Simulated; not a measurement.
# Ga4Ca, LDA: a self-consistent calculation at fixed positions

Program: an electronic-structure code (development build), plane waves with its own PAW datasets. The cell is a known structure type with other elements put in, at an estimated volume, with no exact symmetry. It was generated, and needn't be a real material.

## Input

Lengths are in Å, energies in eV and positions fractional. Keys for the starting density, mixing and convergence are left out.

```yaml
crystal:
  lattice:
    - [-0.10073352, 4.29340594, 0.06477675]
    - [4.24068958, -0.10073352, 0.04048794]
    - [2.01633596, 2.01051384, -5.57259946]
  atoms:
    - { symbol: Ga, position: [0.412284, 0.442209, 0.197714] }
    - { symbol: Ga, position: [0.726322, 0.640294, 0.738238] }
    - { symbol: Ca, position: [0.921355, 0.02239, 0.018334] }
    - { symbol: Ga, position: [0.753488, 0.259283, 0.490259] }
    - { symbol: Ga, position: [0.298882, 0.651177, 0.466819] }
kpoints:
  mp_grid: { grid: [5, 5, 3], shift: [0.0, 0.0, 0.5] }
magnetization:
  spin_polarized: false
scf:
  occupations: { method: fermi_dirac }
  lower_state_search: "off"
hamiltonian:
  pseudopotentials: { kind: paw }
  xc: lda
basis:
  ecutwfc: 420
```

## Result

- Free energy: -16601.0794 eV per cell, -3320.2159 eV per atom (its zero depends on the PAW datasets)
- Energy extrapolated to zero smearing: -16601.0537 eV per cell
- Valence electrons: 62
- k-points at the start of the run: 38
- Spin: not polarised

Electrons near each atom are the smooth valence density's integral over a sphere (radii in Å: Ga 1.40, Ca 1.40). The spheres may overlap, only waves up to 11 Å⁻¹ are summed, and the values aren't ionic charges.

| Atom | Electrons |
|---|---|
| Ga 1 | 12.42 |
| Ga 2 | 12.19 |
| Ca 3 | 8.44 |
| Ga 4 | 12.13 |
| Ga 5 | 12.39 |

Long-wave Fourier components of the smooth valence density, as its integral over the cell times exp(-iG·r), in electrons:

| h k l | d, Å | Re | Im |
|---|---|---|---|
| 0 0 1 | 5.622 | -11.9 | -3.46 |
| 1 0 0 | 4.049 | -7.33 | 8.68 |
| 0 1 0 | 3.991 | -16.2 | 1.45 |
| 1 0 1 | 3.966 | -10.4 | 6.88 |
| 0 1 1 | 3.938 | 0.04 | 2.45 |
| 1 -1 0 | 3.088 | 6.78 | 7.47 |
| 1 1 1 | 2.945 | 4.08 | -11.4 |
| 1 0 -1 | 2.867 | 18.9 | -6.03 |
| 0 1 -1 | 2.836 | 17.4 | -3.17 |
| 0 0 2 | 2.811 | 6.14 | -3.27 |
| 1 0 2 | 2.780 | 10.8 | 1.21 |
| 0 1 2 | 2.780 | 8.96 | -4.63 |
| 1 -1 -1 | 2.716 | 12.1 | -3.02 |
| 1 -1 1 | 2.698 | 27.4 | -2.10 |

This state isn't known to be the ground state.
